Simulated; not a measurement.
# S8Nb6Yb, r2SCAN: a self-consistent calculation at fixed positions

Program: an electronic-structure code (development build), plane waves with its own PAW datasets. The cell is a known structure type with other elements put in, at an estimated volume. It was generated, and needn't be a real material.

## Input

Lengths are in Å, energies in eV and positions fractional. Keys for the starting density, mixing and convergence are left out.

```yaml
crystal:
  lattice:
    - [6.477323, 0.0, 0.0]
    - [0.070763, 6.476935, 0.0]
    - [0.070763, 0.069997, 6.476557]
  atoms:
    - { symbol: S, position: [0.2397, 0.2397, 0.2397] }
    - { symbol: S, position: [0.7603, 0.7603, 0.7603] }
    - { symbol: S, position: [0.3772, 0.1266, 0.7468] }
    - { symbol: S, position: [0.7468, 0.3772, 0.1266] }
    - { symbol: S, position: [0.1266, 0.7468, 0.3772] }
    - { symbol: S, position: [0.6228, 0.8734, 0.2532] }
    - { symbol: S, position: [0.2532, 0.6228, 0.8734] }
    - { symbol: S, position: [0.8734, 0.2532, 0.6228] }
    - { symbol: Nb, position: [0.225, 0.41815, 0.56046] }
    - { symbol: Nb, position: [0.56046, 0.225, 0.41815] }
    - { symbol: Nb, position: [0.41815, 0.56046, 0.225] }
    - { symbol: Nb, position: [0.775, 0.58185, 0.43954] }
    - { symbol: Nb, position: [0.43954, 0.775, 0.58185] }
    - { symbol: Nb, position: [0.58185, 0.43954, 0.775] }
    - { symbol: Yb, position: [0.0, 0.0, 0.0] }
kpoints:
  mp_grid: { grid: [3, 3, 3], shift: [0.5, 0.5, 0.5] }
magnetization:
  spin_polarized: false
scf:
  occupations: { method: fermi_dirac, width: 0.0238 }
  lower_state_search: standard
hamiltonian:
  pseudopotentials: { kind: paw }
  xc: r2scan
basis:
  ecutwfc: 500
```

## Result

- Free energy: -48449.7127 eV per cell, -3229.9808 eV per atom (its zero depends on the PAW datasets)
- Energy extrapolated to zero smearing: -48449.7032 eV per cell
- Valence electrons: 150
- k-points at the start of the run: 6
- Spin: not polarised

Electrons near each atom are the smooth valence density's integral over a sphere (radii in Å: S 1.32, Nb 1.40, Yb 1.40). The spheres may overlap, only waves up to 11 Å⁻¹ are summed, and the values aren't ionic charges.

| Atom | Electrons |
|---|---|
| S 1 | 5.70 |
| S 2 | 5.70 |
| S 3 | 5.64 |
| S 4 | 5.64 |
| S 5 | 5.64 |
| S 6 | 5.64 |
| S 7 | 5.64 |
| S 8 | 5.64 |
| Nb 9 | 11.90 |
| Nb 10 | 11.90 |
| Nb 11 | 11.90 |
| Nb 12 | 11.90 |
| Nb 13 | 11.90 |
| Nb 14 | 11.90 |
| Yb 15 | 21.94 |

Long-wave Fourier components of the smooth valence density, as its integral over the cell times exp(-iG·r), in electrons:

| h k l | d, Å | Re | Im |
|---|---|---|---|
| 0 0 1 | 6.477 | -14.7 | 0.00 |
| 0 1 0 | 6.477 | -14.7 | 0.00 |
| 1 0 0 | 6.477 | -14.7 | 0.00 |
| 0 1 1 | 4.605 | 26.2 | 0.00 |
| 1 1 0 | 4.605 | 26.2 | 0.00 |
| 1 0 1 | 4.605 | 26.2 | 0.00 |
| 0 1 -1 | 4.555 | 25.5 | 0.00 |
| 1 0 -1 | 4.555 | 25.5 | 0.00 |
| 1 -1 0 | 4.555 | 25.5 | 0.00 |
| 1 1 1 | 3.780 | 31.1 | 0.00 |
| 1 1 -1 | 3.726 | 22.4 | 0.00 |
| 1 -1 1 | 3.726 | 22.4 | 0.00 |
| 1 -1 -1 | 3.726 | 22.4 | 0.00 |
| 0 0 2 | 3.238 | 9.74 | 0.00 |

This state isn't known to be the ground state.
